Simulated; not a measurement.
# PSc, r2SCAN: a self-consistent calculation at fixed positions

Program: an electronic-structure code (development build), plane waves with its own PAW datasets. The cell is a known structure type with other elements put in, then strained and with its atoms displaced. It was generated, and needn't be a real material.

## Input

Lengths are in Å, energies in eV and positions fractional. Keys for the starting density, mixing and convergence are left out.

```yaml
crystal:
  lattice:
    - [0.006634, 2.688108, 2.665321]
    - [2.537689, -0.016188, 2.688143]
    - [2.572738, 2.745978, -0.051236]
  atoms:
    - { symbol: P, position: [0.50385, 0.465761, 0.532929] }
    - { symbol: Sc, position: [0.100707, 0.91753, 0.972219] }
kpoints:
  mp_grid: { grid: [6, 6, 6], shift: [0.5, 0.0, 0.0] }
magnetization:
  spin_polarized: false
scf:
  occupations: { method: fermi_dirac }
  lower_state_search: "off"
hamiltonian:
  pseudopotentials: { kind: paw }
  xc: r2scan
basis:
  ecutwfc: 500
```

## Result

- Free energy: -2902.6421 eV per cell, -1451.3210 eV per atom (its zero depends on the PAW datasets)
- Energy extrapolated to zero smearing: -2902.6412 eV per cell
- Valence electrons: 16
- k-points at the start of the run: 108
- Spin: not polarised

Electrons near each atom are the smooth valence density's integral over a sphere (radii in Å: P 1.39, Sc 1.40). The spheres may overlap, only waves up to 11 Å⁻¹ are summed, and the values aren't ionic charges.

| Atom | Electrons |
|---|---|
| P 1 | 4.81 |
| Sc 2 | 9.68 |

Long-wave Fourier components of the smooth valence density, as the integral over the cell of the density times exp(-iG·r), in electrons:

| h k l | d, Å | Re | Im |
|---|---|---|---|
| 0 0 1 | 3.122 | 4.41 | 1.59 |
| 0 1 0 | 3.066 | 3.64 | 2.78 |
| 1 1 1 | 3.045 | 4.43 | 0.43 |
| 1 0 0 | 3.035 | 3.19 | -3.77 |
| 1 0 1 | 2.724 | 6.65 | -2.90 |
| 1 1 0 | 2.701 | 7.12 | -0.37 |
| 0 1 1 | 2.552 | 5.27 | 3.36 |
| 0 1 -1 | 1.945 | 3.90 | 1.42 |
| 2 1 1 | 1.893 | 3.34 | -2.05 |
| 1 1 2 | 1.877 | 3.67 | 0.79 |
| 1 0 -1 | 1.865 | 2.63 | -2.59 |
| 1 -1 0 | 1.848 | 1.57 | -3.28 |
| 1 2 1 | 1.845 | 3.06 | 1.93 |
| 1 0 2 | 1.653 | 3.02 | -0.86 |

This state isn't known to be the ground state.
